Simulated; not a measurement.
# YRh5, HSE06: a self-consistent calculation at fixed positions

Program: an electronic-structure code (development build), plane waves with its own PAW datasets. The cell is a known structure type with other elements put in, then strained and with its atoms displaced. It was generated, and needn't be a real material.

## Input

Lengths are in Å, energies in eV and positions fractional. Keys for the starting density, mixing and convergence are left out.

```yaml
crystal:
  lattice:
    - [2.613036, 4.495661, -0.002132]
    - [-2.592741, 4.483944, -0.01904]
    - [0.013575, -0.009814, 4.182811]
  atoms:
    - { symbol: "Y", position: [0.040973, 0.976717, 0.027401] }
    - { symbol: Rh, position: [0.505061, 0.489175, 0.496952], spin: 1.0 }
    - { symbol: Rh, position: [0.502854, 0.957521, 0.502467], spin: 1.0 }
    - { symbol: Rh, position: [0.058107, 0.439787, 0.459445], spin: 1.0 }
    - { symbol: Rh, position: [0.302242, 0.356138, 0.010228], spin: 1.0 }
    - { symbol: Rh, position: [0.705411, 0.591647, 0.001921], spin: 1.0 }
kpoints:
  mp_grid: { grid: [4, 4, 4], shift: [0, 0, 0] }
magnetization:
  spin_polarized: true
scf:
  occupations: { method: fermi_dirac }
hamiltonian:
  pseudopotentials: { kind: paw }
  xc: hse06
basis:
  ecutwfc: 420
```

## Result

- Free energy: -35875.3173 eV per cell, -5979.2196 eV per atom (its zero depends on the PAW datasets)
- Energy extrapolated to zero smearing: -35875.2484 eV per cell
- Valence electrons: 96
- k-points at the start of the run: 36
- Spin: collinear, with every site's spin moment under 0.01 μB

Electrons near each atom are the smooth valence density's integral over a sphere (radii in Å: Y 1.40, Rh 1.40). The spheres may overlap, only waves up to 11 Å⁻¹ are summed, and the values aren't ionic charges.

| Atom | Electrons |
|---|---|
| Y 1 | 8.84 |
| Rh 2 | 16.67 |
| Rh 3 | 16.49 |
| Rh 4 | 16.89 |
| Rh 5 | 16.81 |
| Rh 6 | 16.59 |

Long-wave Fourier components of the smooth valence density, as its integral over the cell times exp(-iG·r), in electrons:

| h k l | d, Å | Re | Im |
|---|---|---|---|
| 1 0 0 | 4.513 | -15.6 | -5.93 |
| 0 1 0 | 4.495 | -25.7 | -4.58 |
| 1 1 0 | 4.490 | -17.2 | -5.54 |
| 0 0 1 | 4.183 | -5.71 | -5.63 |
| 0 1 -1 | 3.074 | 0.81 | -2.68 |
| 1 0 1 | 3.073 | 8.76 | -1.08 |
| 1 1 -1 | 3.068 | 5.94 | -1.36 |
| 1 0 -1 | 3.063 | 12.2 | 5.21 |
| 1 1 1 | 3.053 | 6.62 | 2.39 |
| 0 1 1 | 3.050 | -2.05 | 2.45 |
| 1 -1 0 | 2.603 | 13.1 | 3.42 |
| 2 1 0 | 2.600 | 13.3 | 5.97 |
| 1 2 0 | 2.590 | 11.6 | 3.21 |
| 2 0 0 | 2.256 | 11.6 | -7.22 |

This state isn't known to be the ground state.
